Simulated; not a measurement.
# Os2Si2Sm, PBE: a self-consistent calculation at fixed positions

Program: an electronic-structure code (development build), plane waves with its own PAW datasets. The cell matches entry 1538223 of the Crystallography Open Database, at 0.984 times its volume per atom.

## Input

Lengths are in Å, energies in eV and positions fractional. Keys for the starting density, mixing and convergence are left out.

```yaml
crystal:
  lattice:
    - [0.0, 4.127146, 0.0]
    - [4.127146, 0.0, 0.0]
    - [2.063573, 2.063573, -4.880258]
  atoms:
    - { symbol: Os, position: [0.75, 0.25, 0.5] }
    - { symbol: Os, position: [0.25, 0.75, 0.5] }
    - { symbol: Si, position: [0.375, 0.375, 0.25] }
    - { symbol: Si, position: [0.625, 0.625, 0.75] }
    - { symbol: Sm, position: [0.0, 0.0, 0.0] }
kpoints:
  mp_grid: { grid: [5, 5, 4], shift: [0.5, 0.5, 0.0] }
magnetization:
  spin_polarized: false
scf:
  occupations: { method: fermi_dirac }
  lower_state_search: "off"
hamiltonian:
  pseudopotentials: { kind: paw }
  xc: pbe
basis:
  ecutwfc: 420
```

## Result

- Free energy: -32284.1976 eV per cell, -6456.8395 eV per atom (its zero depends on the PAW datasets)
- Energy extrapolated to zero smearing: -32283.8365 eV per cell
- Valence electrons: 56
- k-points at the start of the run: 33
- Spin: not polarised

Electrons near each atom are the smooth valence density's integral over a sphere (radii in Å: Os 1.40, Si 1.40, Sm 1.40). The spheres may overlap, only waves up to 11 Å⁻¹ are summed, and the values aren't ionic charges.

| Atom | Electrons |
|---|---|
| Os 1 | 15.14 |
| Os 2 | 15.14 |
| Si 3 | 4.13 |
| Si 4 | 4.13 |
| Sm 5 | 13.73 |

Long-wave Fourier components of the smooth valence density, as its integral over the cell times exp(-iG·r), in electrons:

| h k l | d, Å | Re | Im |
|---|---|---|---|
| 0 0 1 | 4.880 | -13.4 | 0.00 |
| 0 1 0 | 3.801 | 7.99 | 0.00 |
| 0 1 1 | 3.801 | 7.99 | 0.00 |
| 1 0 0 | 3.801 | 7.99 | 0.00 |
| 1 0 1 | 3.801 | 7.99 | 0.00 |
| 1 1 1 | 2.918 | -7.28 | 0.00 |
| 1 -1 0 | 2.918 | -7.28 | 0.00 |
| 0 1 2 | 2.555 | 8.12 | 0.00 |
| 0 1 -1 | 2.555 | 8.12 | 0.00 |
| 1 0 2 | 2.555 | 8.12 | 0.00 |
| 1 0 -1 | 2.555 | 8.12 | 0.00 |
| 1 1 0 | 2.505 | 21.6 | 0.00 |
| 1 1 2 | 2.505 | 21.6 | 0.00 |
| 1 -1 1 | 2.505 | 21.6 | 0.00 |

This state isn't known to be the ground state.
